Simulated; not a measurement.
# Ba6Br4Pb4O10, PBE: a self-consistent calculation at fixed positions

Program: an electronic-structure code (development build), plane waves with its own PAW datasets. The cell is a crystal's, with a point defect. It was generated, and needn't be a real material.

## Input

Lengths are in Å, energies in eV and positions fractional. Keys for the starting density, mixing and convergence are left out.

```yaml
crystal:
  lattice:
    - [0.101581, 8.86434, 0.092531]
    - [4.36698, 0.050791, -0.017275]
    - [2.261376, 2.100903, -13.294141]
  atoms:
    - { symbol: Ba, position: [0.248524, 0.502134, 0.001303] }
    - { symbol: Ba, position: [0.750202, 0.511809, 0.00265] }
    - { symbol: Ba, position: [0.168729, 0.344159, 0.314606] }
    - { symbol: Ba, position: [0.676814, 0.351092, 0.309435] }
    - { symbol: Ba, position: [0.331419, 0.658895, 0.68817] }
    - { symbol: Ba, position: [0.827756, 0.650913, 0.690685] }
    - { symbol: Br, position: [0.042844, 0.07059, 0.836336] }
    - { symbol: Pb, position: [0.542189, 0.06699, 0.840804] }
    - { symbol: Pb, position: [0.453534, 0.932037, 0.158225] }
    - { symbol: Pb, position: [0.957834, 0.923013, 0.155685] }
    - { symbol: Br, position: [0.100965, 0.196143, 0.587312] }
    - { symbol: Br, position: [0.603113, 0.195252, 0.592355] }
    - { symbol: Br, position: [0.395827, 0.796351, 0.405488] }
    - { symbol: Pb, position: [0.901539, 0.790688, 0.409422] }
    - { symbol: O, position: [0.293839, 0.090745, 0.822169] }
    - { symbol: O, position: [0.796746, 0.083255, 0.82032] }
    - { symbol: O, position: [0.04087, 0.597464, 0.816102] }
    - { symbol: O, position: [0.542348, 0.593856, 0.820185] }
    - { symbol: O, position: [0.199328, 0.906953, 0.181484] }
    - { symbol: O, position: [0.707142, 0.913041, 0.179903] }
    - { symbol: O, position: [0.454149, 0.408357, 0.179115] }
    - { symbol: O, position: [0.952426, 0.406244, 0.178839] }
    - { symbol: O, position: [0.998396, 0.006362, 0.002365] }
    - { symbol: O, position: [0.499589, 0.997714, 0.002455] }
kpoints:
  mp_grid: { grid: [2, 4, 2], shift: [0.0, 0.0, 0.0] }
magnetization:
  spin_polarized: false
scf:
  occupations: { method: cold, width: 0.0417 }
  lower_state_search: "off"
hamiltonian:
  pseudopotentials: { kind: paw }
  xc: pbe
basis:
  ecutwfc: 420
```

## Result

- Free energy: -100140.3495 eV per cell, -4172.5146 eV per atom (its zero depends on the PAW datasets)
- Energy extrapolated to zero smearing: -100140.3476 eV per cell
- Valence electrons: 204
- k-points at the start of the run: 12
- Spin: not polarised

Electrons near each atom are the smooth valence density's integral over a sphere (radii in Å: Ba 1.40, Br 1.40, Pb 1.40, O 0.95). The spheres may overlap, only waves up to 11 Å⁻¹ are summed, and the values aren't ionic charges.

| Atom | Electrons |
|---|---|
| Ba 1 | 7.28 |
| Ba 2 | 7.29 |
| Ba 3 | 7.40 |
| Ba 4 | 7.40 |
| Ba 5 | 7.35 |
| Ba 6 | 7.37 |
| Br 7 | 6.03 |
| Pb 8 | 12.19 |
| Pb 9 | 12.23 |
| Pb 10 | 12.30 |
| Br 11 | 6.09 |
| Br 12 | 6.11 |
| Br 13 | 6.11 |
| Pb 14 | 12.06 |
| O 15 | 5.54 |
| O 16 | 5.55 |
| O 17 | 5.49 |
| O 18 | 5.62 |
| O 19 | 5.60 |
| O 20 | 5.59 |
| O 21 | 5.61 |
| O 22 | 5.62 |
| O 23 | 5.60 |
| O 24 | 5.67 |

Long-wave Fourier components of the smooth valence density, as its integral over the cell times exp(-iG·r), in electrons:

| h k l | d, Å | Re | Im |
|---|---|---|---|
| 0 0 1 | 13.306 | 34.0 | -9.60 |
| 1 0 0 | 8.771 | 0.02 | 5.50 |
| 1 0 1 | 7.861 | -7.71 | -10.3 |
| 1 0 -1 | 6.882 | -8.10 | 6.48 |
| 0 0 2 | 6.653 | -29.5 | -0.92 |
| 1 0 2 | 5.711 | 0.49 | -0.52 |
| 1 0 -2 | 4.968 | 8.26 | 1.29 |
| 0 0 3 | 4.435 | -28.9 | -8.75 |
| 2 0 0 | 4.385 | 23.6 | 9.00 |
| 2 0 1 | 4.356 | 23.6 | -6.02 |
| 0 1 1 | 4.314 | 22.3 | -6.50 |
| 0 1 0 | 4.303 | 24.8 | 8.90 |
| 1 0 3 | 4.209 | 8.27 | -7.43 |
| 2 0 -1 | 3.998 | 4.46 | 2.21 |

This state isn't known to be the ground state.
